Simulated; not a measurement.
# Si2Co2Cr2, r2SCAN with spin-orbit coupling: a self-consistent calculation at fixed positions

Program: an electronic-structure code (development build), plane waves with its own PAW datasets. The cell is a known structure type with other elements put in, at an estimated volume. It was generated, and needn't be a real material.

## Input

Lengths are in Å, energies in eV and positions fractional. Keys for the starting density, mixing and convergence are left out.

```yaml
crystal:
  lattice:
    - [4.048347, 0.0, 0.0]
    - [-2.024173, 3.505975, 0.0]
    - [0.0, 0.0, 5.090113]
  atoms:
    - { symbol: Si, position: [0.3333, 0.6667, 0.75] }
    - { symbol: Si, position: [0.6666, 0.3333, 0.25] }
    - { symbol: Co, position: [0.3333, 0.6667, 0.25] }
    - { symbol: Co, position: [0.6666, 0.3333, 0.75] }
    - { symbol: Cr, position: [0.0, 0.0, 0.0] }
    - { symbol: Cr, position: [0.0, 0.0, 0.5] }
kpoints:
  mp_grid: { grid: [5, 5, 4], shift: [0.0, 0.0, 0.0] }
magnetization:
  noncollinear: true
  spin_orbit: true
scf:
  occupations: { method: fermi_dirac, width: 0.0331 }
hamiltonian:
  pseudopotentials: { kind: paw_fr }
  xc: r2scan
basis:
  ecutwfc: 500
```

## Result

- Free energy: -18301.6042 eV per cell, -3050.2674 eV per atom (its zero depends on the PAW datasets)
- Energy extrapolated to zero smearing: -18301.5902 eV per cell
- Valence electrons: 70
- k-points at the start of the run: 27
- Spin: spinor wavefunctions, with every site's spin moment under 0.01 μB

Electrons near each atom are the smooth valence density's integral over a sphere (radii in Å: Si 1.40, Co 1.39, Cr 1.40). The spheres may overlap, only waves up to 11 Å⁻¹ are summed, and the values aren't ionic charges.

| Atom | Electrons |
|---|---|
| Si 1 | 3.72 |
| Si 2 | 3.72 |
| Co 3 | 17.14 |
| Co 4 | 17.14 |
| Cr 5 | 13.63 |
| Cr 6 | 13.63 |

Long-wave Fourier components of the smooth valence density, as its integral over the cell times exp(-iG·r), in electrons:

| h k l | d, Å | Re | Im |
|---|---|---|---|
| 0 1 0 | 3.506 | 5.50 | 0.00 |
| 1 -1 0 | 3.506 | 5.49 | 0.00 |
| 1 0 0 | 3.506 | 5.49 | 0.00 |
| 0 1 1 | 2.887 | 19.8 | 0.00 |
| 0 1 -1 | 2.887 | -19.8 | 0.00 |
| 1 0 1 | 2.887 | -19.8 | -0.01 |
| 1 0 -1 | 2.887 | 19.8 | 0.01 |
| 1 -1 1 | 2.887 | 19.8 | 0.01 |
| 1 -1 -1 | 2.887 | -19.8 | -0.01 |
| 0 0 2 | 2.545 | -7.76 | 0.00 |
| 0 1 2 | 2.060 | 23.3 | 0.00 |
| 0 1 -2 | 2.060 | 23.3 | 0.00 |
| 1 -1 2 | 2.060 | 23.3 | 0.00 |
| 1 -1 -2 | 2.060 | 23.3 | 0.00 |

A later search on this cell and these settings reached a lower state, so the state above isn't the ground state.
